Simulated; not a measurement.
# Lu4Zn4P6, r2SCAN: a self-consistent calculation at fixed positions

Program: an electronic-structure code (development build), plane waves with its own PAW datasets. The cell is a known structure type with other elements put in, then strained and with its atoms displaced. It was generated, and needn't be a real material.

## Input

Lengths are in Å, energies in eV and positions fractional. Keys for the starting density, mixing and convergence are left out.

```yaml
crystal:
  lattice:
    - [0.048164, 3.758239, -0.090914]
    - [7.903331, -1.787783, -0.042375]
    - [-0.815211, 2.072422, -8.726341]
  atoms:
    - { symbol: Lu, position: [0.266031, 0.875913, 0.331269] }
    - { symbol: Lu, position: [0.715138, 0.114393, 0.663899] }
    - { symbol: Lu, position: [0.393941, 0.750036, 0.949804] }
    - { symbol: Lu, position: [0.581988, 0.262127, 0.05076] }
    - { symbol: Zn, position: [0.034791, 0.764705, 0.678346] }
    - { symbol: Zn, position: [0.963424, 0.22634, 0.311556] }
    - { symbol: Zn, position: [0.425361, 0.482682, 0.655582] }
    - { symbol: Zn, position: [0.602163, 0.530697, 0.349781] }
    - { symbol: P, position: [0.072834, 0.0239, 0.880255] }
    - { symbol: P, position: [0.917906, 0.966344, 0.119145] }
    - { symbol: P, position: [0.144774, 0.499928, 0.202595] }
    - { symbol: P, position: [0.844842, 0.49454, 0.799684] }
    - { symbol: P, position: [0.386657, 0.247719, 0.462661] }
    - { symbol: P, position: [0.621616, 0.763449, 0.535502] }
kpoints:
  mp_grid: { grid: [5, 3, 2], shift: [0.5, 0.5, 0.0] }
magnetization:
  spin_polarized: false
scf:
  occupations: { method: fermi_dirac }
  lower_state_search: "off"
hamiltonian:
  pseudopotentials: { kind: paw }
  xc: r2scan
basis:
  ecutwfc: 500
```

## Result

- Free energy: -76842.6574 eV per cell, -5488.7612 eV per atom (its zero depends on the PAW datasets)
- Energy extrapolated to zero smearing: -76842.5682 eV per cell
- Valence electrons: 178
- k-points at the start of the run: 16
- Spin: not polarised

Electrons near each atom are the smooth valence density's integral over a sphere (radii in Å: Lu 1.40, Zn 1.40, P 1.39). The spheres may overlap, only waves up to 11 Å⁻¹ are summed, and the values aren't ionic charges.

| Atom | Electrons |
|---|---|
| Lu 1 | 22.90 |
| Lu 2 | 22.87 |
| Lu 3 | 22.86 |
| Lu 4 | 22.83 |
| Zn 5 | 11.72 |
| Zn 6 | 11.70 |
| Zn 7 | 11.68 |
| Zn 8 | 11.72 |
| P 9 | 4.84 |
| P 10 | 4.86 |
| P 11 | 4.80 |
| P 12 | 4.76 |
| P 13 | 4.83 |
| P 14 | 4.94 |

Long-wave Fourier components of the smooth valence density, as its integral over the cell times exp(-iG·r), in electrons:

| h k l | d, Å | Re | Im |
|---|---|---|---|
| 0 0 1 | 8.682 | -0.61 | -0.58 |
| 0 1 0 | 7.897 | 13.1 | 2.22 |
| 0 1 -1 | 6.110 | 1.24 | -1.38 |
| 0 1 1 | 5.606 | -9.05 | -0.75 |
| 0 0 2 | 4.341 | -6.67 | -1.21 |
| 0 1 -2 | 3.950 | 26.2 | -0.07 |
| 0 2 0 | 3.948 | -31.1 | 1.55 |
| 0 2 -1 | 3.717 | -56.4 | 1.66 |
| 0 1 2 | 3.673 | -36.0 | -0.38 |
| 1 0 1 | 3.616 | -34.4 | -5.80 |
| 1 -1 1 | 3.600 | -28.4 | -2.36 |
| 1 0 0 | 3.578 | -31.1 | -0.97 |
| 1 -1 0 | 3.507 | -29.2 | -3.79 |
| 0 2 1 | 3.483 | -4.40 | 6.81 |

This state isn't known to be the ground state.
